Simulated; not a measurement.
# Sr2O6NH3, r2SCAN: a self-consistent calculation at fixed positions

Program: an electronic-structure code (development build), plane waves with its own PAW datasets. The cell is disordered. It was generated, and needn't be a real material.

## Input

Lengths are in Å, energies in eV and positions fractional. Keys for the starting density, mixing and convergence are left out.

```yaml
crystal:
  lattice:
    - [5.192234, 0.274983, -0.525822]
    - [-0.468687, 4.73195, -0.36372]
    - [1.578188, 0.639847, 5.574756]
  atoms:
    - { symbol: Sr, position: [0.077109, 0.554017, 0.617266] }
    - { symbol: Sr, position: [0.544503, 0.926453, 0.969954] }
    - { symbol: O, position: [0.394055, 0.008777, 0.443337] }
    - { symbol: O, position: [0.685209, 0.805386, 0.450008] }
    - { symbol: O, position: [0.286663, 0.414922, 0.99866] }
    - { symbol: "N", position: [0.564003, 0.347867, 0.63258] }
    - { symbol: O, position: [0.72787, 0.177791, 0.357819] }
    - { symbol: O, position: [0.965485, 0.428107, 0.186268] }
    - { symbol: O, position: [0.085962, 0.078488, 0.343796] }
    - { symbol: H, position: [0.470793, 0.528809, 0.303701] }
    - { symbol: H, position: [0.676782, 0.432823, 0.911541] }
    - { symbol: H, position: [0.992511, 0.225675, 0.963456] }
kpoints:
  mp_grid: { grid: [4, 4, 3], shift: [0.0, 0.5, 0.0] }
magnetization:
  spin_polarized: false
scf:
  occupations: { method: methfessel_paxton, width: 0.2756 }
  lower_state_search: "off"
hamiltonian:
  pseudopotentials: { kind: paw }
  xc: r2scan
basis:
  ecutwfc: 500
```

## Result

- Free energy: -10930.6005 eV per cell, -910.8834 eV per atom (its zero depends on the PAW datasets)
- Energy extrapolated to zero smearing: -10930.5913 eV per cell
- Valence electrons: 64
- k-points at the start of the run: 24
- Spin: not polarised

Electrons near each atom are the smooth valence density's integral over a sphere (radii in Å: Sr 1.40, O 0.95, N 1.02, H 0.66). The spheres may overlap, only waves up to 11 Å⁻¹ are summed, and the values aren't ionic charges.

| Atom | Electrons |
|---|---|
| Sr 1 | 8.00 |
| Sr 2 | 7.96 |
| O 3 | 5.37 |
| O 4 | 5.34 |
| O 5 | 5.40 |
| N 6 | 4.32 |
| O 7 | 5.33 |
| O 8 | 5.34 |
| O 9 | 5.34 |
| H 10 | 0.44 |
| H 11 | 0.54 |
| H 12 | 0.48 |

Long-wave Fourier components of the smooth valence density, as its integral over the cell times exp(-iG·r), in electrons:

| h k l | d, Å | Re | Im |
|---|---|---|---|
| 0 0 1 | 5.735 | -9.16 | -7.89 |
| 1 0 0 | 5.138 | -3.42 | 0.93 |
| 0 1 0 | 4.765 | 0.32 | -6.71 |
| 1 0 1 | 4.221 | 0.38 | -9.47 |
| 0 1 1 | 3.695 | -10.3 | -8.86 |
| 0 1 -1 | 3.636 | -0.95 | 6.03 |
| 1 -1 0 | 3.566 | -8.99 | 6.93 |
| 1 0 -1 | 3.526 | -4.61 | 0.88 |
| 1 1 0 | 3.426 | -11.9 | 0.90 |
| 1 -1 1 | 3.193 | 4.33 | 7.38 |
| 1 1 1 | 3.127 | -10.4 | 0.70 |
| 1 -1 -1 | 2.887 | -2.29 | 7.20 |
| 0 0 2 | 2.867 | 9.83 | 5.21 |
| 1 1 -1 | 2.785 | 5.11 | 1.10 |

This state isn't known to be the ground state.
